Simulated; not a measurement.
# W4C4, PBE: a self-consistent calculation at fixed positions

Program: an electronic-structure code (development build), plane waves with its own PAW datasets. The cell is strained, with displaced atoms. It was generated, and needn't be a real material.

## Input

Lengths are in Å, energies in eV and positions fractional. Keys for the starting density, mixing and convergence are left out.

```yaml
crystal:
  lattice:
    - [4.387452, 2.536602, 2.855616]
    - [-1.462229, 2.53694, 2.854925]
    - [1.462904, -2.538474, 2.856632]
  atoms:
    - { symbol: W, position: [0.993874, 0.98882, 0.030521] }
    - { symbol: W, position: [0.01096, 0.489648, 0.48589] }
    - { symbol: W, position: [0.516578, 0.458227, 0.955547] }
    - { symbol: W, position: [0.506928, 0.989273, 0.494359] }
    - { symbol: C, position: [0.356103, 0.031462, 0.082513] }
    - { symbol: C, position: [0.322577, 0.589337, 0.596206] }
    - { symbol: C, position: [0.813587, 0.608113, 0.10496] }
    - { symbol: C, position: [0.802802, 0.106053, 0.552673] }
kpoints:
  mp_grid: { grid: [4, 5, 5], shift: [0.5, 0.0, 0.0] }
magnetization:
  spin_polarized: false
scf:
  occupations: { method: fermi_dirac }
  lower_state_search: "off"
hamiltonian:
  pseudopotentials: { kind: paw }
  xc: pbe
basis:
  ecutwfc: 420
```

## Result

- Free energy: -42542.2039 eV per cell, -5317.7755 eV per atom (its zero depends on the PAW datasets)
- Energy extrapolated to zero smearing: -42542.1822 eV per cell
- Valence electrons: 72
- k-points at the start of the run: 50
- Spin: not polarised

Electrons near each atom are the smooth valence density's integral over a sphere (radii in Å: W 1.40, C 1.06). The spheres may overlap, only waves up to 11 Å⁻¹ are summed, and the values aren't ionic charges.

| Atom | Electrons |
|---|---|
| W 1 | 12.97 |
| W 2 | 12.78 |
| W 3 | 13.05 |
| W 4 | 13.20 |
| C 5 | 4.03 |
| C 6 | 4.02 |
| C 7 | 4.07 |
| C 8 | 4.29 |

Long-wave Fourier components of the smooth valence density, as its integral over the cell times exp(-iG·r), in electrons:

| h k l | d, Å | Re | Im |
|---|---|---|---|
| 1 0 0 | 5.068 | -1.12 | 1.90 |
| 0 0 1 | 3.795 | -0.82 | -1.00 |
| 1 1 0 | 3.793 | -0.05 | 2.13 |
| 1 0 1 | 3.792 | 0.66 | -3.84 |
| 0 1 0 | 3.790 | 0.72 | -0.69 |
| 0 1 -1 | 2.929 | -0.28 | 3.29 |
| 1 1 1 | 2.856 | 18.0 | 2.92 |
| 1 0 -1 | 2.606 | -0.76 | 4.14 |
| 2 1 0 | 2.606 | -0.20 | 0.86 |
| 2 0 1 | 2.604 | 1.54 | 0.57 |
| 1 -1 0 | 2.603 | -1.59 | -0.70 |
| 1 1 -1 | 2.538 | 19.8 | -6.33 |
| 1 -1 1 | 2.534 | 20.1 | -8.89 |
| 2 0 0 | 2.534 | 18.7 | 3.73 |

This state isn't known to be the ground state.
